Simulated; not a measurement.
# HfIr3, r2SCAN: a self-consistent calculation at fixed positions

Program: an electronic-structure code (development build), plane waves with its own PAW datasets. The cell is a crystal's, with a point defect. It was generated, and needn't be a real material.

## Input

Lengths are in Å, energies in eV and positions fractional. Keys for the starting density, mixing and convergence are left out.

```yaml
crystal:
  lattice:
    - [3.964131, 0.013839, -0.000887]
    - [0.013839, 3.92056, -0.015241]
    - [-0.000887, -0.015241, 3.940041]
  atoms:
    - { symbol: Hf, position: [0.013886, 0.531951, 0.513109] }
    - { symbol: Ir, position: [0.51418, 0.95834, 0.496343] }
    - { symbol: Ir, position: [0.500654, 0.494956, 0.990677] }
    - { symbol: Ir, position: [0.018033, 0.976523, 0.957721] }
kpoints:
  mp_grid: { grid: [5, 5, 5], shift: [0.0, 0.0, 0.5] }
magnetization:
  spin_polarized: false
scf:
  occupations: { method: gaussian, width: 0.0493 }
  lower_state_search: "off"
hamiltonian:
  pseudopotentials: { kind: paw }
  xc: r2scan
basis:
  ecutwfc: 500
```

## Result

- Free energy: -51581.8309 eV per cell, -12895.4577 eV per atom (its zero depends on the PAW datasets)
- Energy extrapolated to zero smearing: -51581.8292 eV per cell
- Valence electrons: 77
- k-points at the start of the run: 63
- Spin: not polarised

Electrons near each atom are the smooth valence density's integral over a sphere (radii in Å: Hf 1.40, Ir 1.40). The spheres may overlap, only waves up to 11 Å⁻¹ are summed, and the values aren't ionic charges.

| Atom | Electrons |
|---|---|
| Hf 1 | 24.48 |
| Ir 2 | 16.26 |
| Ir 3 | 16.20 |
| Ir 4 | 16.27 |

Long-wave Fourier components of the smooth valence density, as its integral over the cell times exp(-iG·r), in electrons:

| h k l | d, Å | Re | Im |
|---|---|---|---|
| 1 0 0 | 3.964 | 7.81 | -2.02 |
| 0 0 1 | 3.940 | -8.28 | 5.38 |
| 0 1 0 | 3.920 | -8.05 | 8.69 |
| 1 1 0 | 2.797 | -6.51 | 3.73 |
| 1 0 -1 | 2.795 | -8.01 | -3.85 |
| 1 0 1 | 2.794 | -7.18 | 3.12 |
| 0 1 -1 | 2.790 | 7.40 | -5.02 |
| 1 -1 0 | 2.778 | -6.96 | -1.43 |
| 0 1 1 | 2.768 | 6.28 | -4.37 |
| 1 1 -1 | 2.287 | 34.7 | -3.64 |
| 1 -1 1 | 2.276 | 34.6 | -1.64 |
| 1 1 1 | 2.275 | 33.5 | -0.97 |
| 1 -1 -1 | 2.265 | 33.0 | -4.03 |
| 2 0 0 | 1.982 | 28.3 | -4.38 |

This state isn't known to be the ground state.
